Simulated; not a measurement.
# O4CaGeLi2, PBE: a self-consistent calculation at fixed positions

Program: an electronic-structure code (development build), plane waves with its own PAW datasets. The cell matches entry 1529969 of the Crystallography Open Database, at 1.028 times its volume per atom.

## Input

Lengths are in Å, energies in eV and positions fractional. Keys for the starting density, mixing and convergence are left out.

```yaml
crystal:
  lattice:
    - [-2.593965, 2.593965, 3.327602]
    - [2.593965, -2.593965, 3.327602]
    - [2.593965, 2.593965, -3.327602]
  atoms:
    - { symbol: O, position: [0.348, 0.348, 0.398] }
    - { symbol: O, position: [0.652, 0.05, 0.0] }
    - { symbol: O, position: [0.95, 0.95, 0.602] }
    - { symbol: O, position: [0.05, 0.652, 0.0] }
    - { symbol: Ca, position: [0.5, 0.5, 0.0] }
    - { symbol: Ge, position: [0.0, 0.0, 0.0] }
    - { symbol: Li, position: [0.75, 0.25, 0.5] }
    - { symbol: Li, position: [0.25, 0.75, 0.5] }
kpoints:
  mp_grid: { grid: [5, 5, 5], shift: [0.0, 0.0, 0.0] }
magnetization:
  spin_polarized: false
scf:
  occupations: { method: fermi_dirac }
  lower_state_search: "off"
hamiltonian:
  pseudopotentials: { kind: paw }
  xc: pbe
basis:
  ecutwfc: 420
```

## Result

- Free energy: -8799.0386 eV per cell, -1099.8798 eV per atom (its zero depends on the PAW datasets)
- Energy extrapolated to zero smearing: -8799.0386 eV per cell
- Valence electrons: 54
- k-points at the start of the run: 18
- Spin: not polarised

Electrons near each atom are the smooth valence density's integral over a sphere (radii in Å: O 0.95, Ca 1.40, Ge 1.40, Li 1.40). The spheres may overlap, only waves up to 11 Å⁻¹ are summed, and the values aren't ionic charges.

| Atom | Electrons |
|---|---|
| O 1 | 5.75 |
| O 2 | 5.75 |
| O 3 | 5.75 |
| O 4 | 5.75 |
| Ca 5 | 8.50 |
| Ge 6 | 14.99 |
| Li 7 | 3.61 |
| Li 8 | 3.61 |

Long-wave Fourier components of the smooth valence density, as its integral over the cell times exp(-iG·r), in electrons:

| h k l | d, Å | Re | Im |
|---|---|---|---|
| 0 1 0 | 4.092 | 7.91 | 0.00 |
| 0 1 -1 | 4.092 | 7.91 | 0.00 |
| 1 0 0 | 4.092 | 7.91 | 0.00 |
| 1 0 -1 | 4.092 | 7.91 | 0.00 |
| 0 0 1 | 3.668 | 14.8 | 0.00 |
| 1 -1 0 | 3.668 | 14.8 | 0.00 |
| 1 1 -1 | 3.328 | 6.32 | 0.00 |
| 1 -1 1 | 2.594 | 4.05 | 0.00 |
| 1 -1 -1 | 2.594 | 4.05 | 0.00 |
| 0 2 -1 | 2.465 | 16.1 | -13.5 |
| 1 1 0 | 2.465 | 16.1 | 13.5 |
| 1 1 -2 | 2.465 | 16.1 | 13.5 |
| 2 0 -1 | 2.465 | 16.1 | -13.5 |
| 2 -1 -1 | 2.191 | 1.70 | -6.29 |

This state isn't known to be the ground state.
